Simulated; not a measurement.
# Rb2Lu2O4, r2SCAN: a self-consistent calculation at fixed positions

Program: an electronic-structure code (development build), plane waves with its own PAW datasets. The cell is disordered. It was generated, and needn't be a real material.

## Input

Lengths are in Å, energies in eV and positions fractional. Keys for the starting density, mixing and convergence are left out.

```yaml
crystal:
  lattice:
    - [4.524445, 1.137183, 0.369822]
    - [-2.958991, 5.067162, -0.109323]
    - [-1.171031, -1.324413, 5.459187]
  atoms:
    - { symbol: Rb, position: [0.095587, 0.654707, 0.887638] }
    - { symbol: Rb, position: [0.698752, 0.157415, 0.072385] }
    - { symbol: Lu, position: [0.436845, 0.625875, 0.438288] }
    - { symbol: Lu, position: [0.987512, 0.083359, 0.61086] }
    - { symbol: O, position: [0.95535, 0.865624, 0.236524] }
    - { symbol: O, position: [0.93844, 0.431257, 0.466417] }
    - { symbol: O, position: [0.264399, 0.334286, 0.08778] }
    - { symbol: O, position: [0.262316, 0.114774, 0.306948] }
kpoints:
  mp_grid: { grid: [4, 3, 3], shift: [0.0, 0.5, 0.0] }
magnetization:
  spin_polarized: false
scf:
  occupations: { method: fermi_dirac }
  lower_state_search: "off"
hamiltonian:
  pseudopotentials: { kind: paw }
  xc: r2scan
basis:
  ecutwfc: 500
```

## Result

- Free energy: -38314.0281 eV per cell, -4789.2535 eV per atom (its zero depends on the PAW datasets)
- Energy extrapolated to zero smearing: -38314.0061 eV per cell
- Valence electrons: 92
- k-points at the start of the run: 19
- Spin: not polarised

Electrons near each atom are the smooth valence density's integral over a sphere (radii in Å: Rb 1.40, Lu 1.40, O 0.95). The spheres may overlap, only waves up to 11 Å⁻¹ are summed, and the values aren't ionic charges.

| Atom | Electrons |
|---|---|
| Rb 1 | 7.64 |
| Rb 2 | 7.66 |
| Lu 3 | 22.70 |
| Lu 4 | 22.85 |
| O 5 | 5.55 |
| O 6 | 5.64 |
| O 7 | 5.58 |
| O 8 | 5.48 |

Long-wave Fourier components of the smooth valence density, as its integral over the cell times exp(-iG·r), in electrons:

| h k l | d, Å | Re | Im |
|---|---|---|---|
| 0 0 1 | 5.561 | -27.6 | -7.73 |
| 0 1 0 | 5.550 | 3.39 | -2.24 |
| 1 0 0 | 4.383 | 13.7 | -10.8 |
| 0 1 -1 | 4.321 | -2.80 | -14.9 |
| 1 -1 0 | 4.106 | 19.8 | 24.8 |
| 1 0 -1 | 3.883 | 4.16 | -13.9 |
| 0 1 1 | 3.627 | 5.50 | 2.03 |
| 1 -1 -1 | 3.433 | -14.0 | -19.7 |
| 1 -1 1 | 3.186 | -20.4 | -22.2 |
| 1 0 1 | 3.124 | -6.17 | 18.4 |
| 1 1 0 | 3.019 | 25.4 | -5.96 |
| 1 1 -1 | 2.978 | -25.5 | 18.5 |
| 0 0 2 | 2.780 | 16.4 | -4.23 |
| 0 2 0 | 2.775 | 5.92 | -30.2 |

This state isn't known to be the ground state.
